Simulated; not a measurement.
# As4Zn8N4, PBE: a self-consistent calculation at fixed positions

Program: an electronic-structure code (development build), plane waves with its own PAW datasets. The cell is a known structure type with other elements put in, then strained and with its atoms displaced. It was generated, and needn't be a real material.

## Input

Lengths are in Å, energies in eV and positions fractional. Keys for the starting density, mixing and convergence are left out.

```yaml
crystal:
  lattice:
    - [5.932206, 0.052499, -0.090261]
    - [0.064548, 6.919503, -0.043261]
    - [-0.088404, -0.034462, 5.597591]
  atoms:
    - { symbol: As, position: [0.422775, 0.379718, 0.372132] }
    - { symbol: As, position: [0.578429, 0.617882, 0.876872] }
    - { symbol: As, position: [0.083732, 0.884562, 0.875141] }
    - { symbol: As, position: [0.915456, 0.127091, 0.377602] }
    - { symbol: Zn, position: [0.629845, 0.683632, 0.342407] }
    - { symbol: Zn, position: [0.366509, 0.312457, 0.841907] }
    - { symbol: Zn, position: [0.872874, 0.184081, 0.843424] }
    - { symbol: Zn, position: [0.127335, 0.811207, 0.33637] }
    - { symbol: Zn, position: [0.487514, 0.970554, 0.656036] }
    - { symbol: Zn, position: [0.522948, 0.027883, 0.159591] }
    - { symbol: Zn, position: [0.018212, 0.469692, 0.154446] }
    - { symbol: Zn, position: [0.98081, 0.529768, 0.654257] }
    - { symbol: "N", position: [0.431555, 0.869607, 0.372341] }
    - { symbol: "N", position: [0.566865, 0.122816, 0.870728] }
    - { symbol: "N", position: [0.063293, 0.367893, 0.879902] }
    - { symbol: "N", position: [0.937582, 0.632375, 0.368531] }
kpoints:
  mp_grid: { grid: [3, 3, 3], shift: [0.0, 0.0, 0.5] }
magnetization:
  spin_polarized: false
scf:
  occupations: { method: fermi_dirac, width: 0.0551 }
  lower_state_search: "off"
hamiltonian:
  pseudopotentials: { kind: paw }
  xc: pbe
basis:
  ecutwfc: 420
```

## Result

- Free energy: -47503.0165 eV per cell, -2968.9385 eV per atom (its zero depends on the PAW datasets)
- Energy extrapolated to zero smearing: -47502.9849 eV per cell
- Valence electrons: 176
- k-points at the start of the run: 14
- Spin: not polarised

Electrons near each atom are the smooth valence density's integral over a sphere (radii in Å: As 1.40, Zn 1.40, N 1.02). The spheres may overlap, only waves up to 11 Å⁻¹ are summed, and the values aren't ionic charges.

| Atom | Electrons |
|---|---|
| As 1 | 13.90 |
| As 2 | 13.88 |
| As 3 | 13.90 |
| As 4 | 13.91 |
| Zn 5 | 12.35 |
| Zn 6 | 12.29 |
| Zn 7 | 12.37 |
| Zn 8 | 12.41 |
| Zn 9 | 12.73 |
| Zn 10 | 12.44 |
| Zn 11 | 12.70 |
| Zn 12 | 12.38 |
| N 13 | 5.35 |
| N 14 | 5.38 |
| N 15 | 5.40 |
| N 16 | 5.40 |

Long-wave Fourier components of the smooth valence density, as its integral over the cell times exp(-iG·r), in electrons:

| h k l | d, Å | Re | Im |
|---|---|---|---|
| 0 1 0 | 6.918 | -0.09 | -0.62 |
| 1 0 0 | 5.929 | 0.04 | 0.67 |
| 0 0 1 | 5.595 | 0.50 | -0.70 |
| 1 1 0 | 4.542 | -7.31 | -0.32 |
| 1 -1 0 | 4.463 | -8.13 | 0.98 |
| 0 1 -1 | 4.376 | -9.62 | -9.73 |
| 0 1 1 | 4.325 | 10.1 | -7.57 |
| 1 0 -1 | 4.133 | 0.07 | -1.23 |
| 1 0 1 | 4.008 | 0.92 | -0.87 |
| 1 1 -1 | 3.582 | -3.08 | -0.43 |
| 1 -1 -1 | 3.516 | -1.19 | -0.81 |
| 1 1 1 | 3.474 | 3.49 | -0.88 |
| 1 -1 1 | 3.463 | 2.95 | 1.03 |
| 0 2 0 | 3.459 | 10.4 | -0.52 |

This state isn't known to be the ground state.
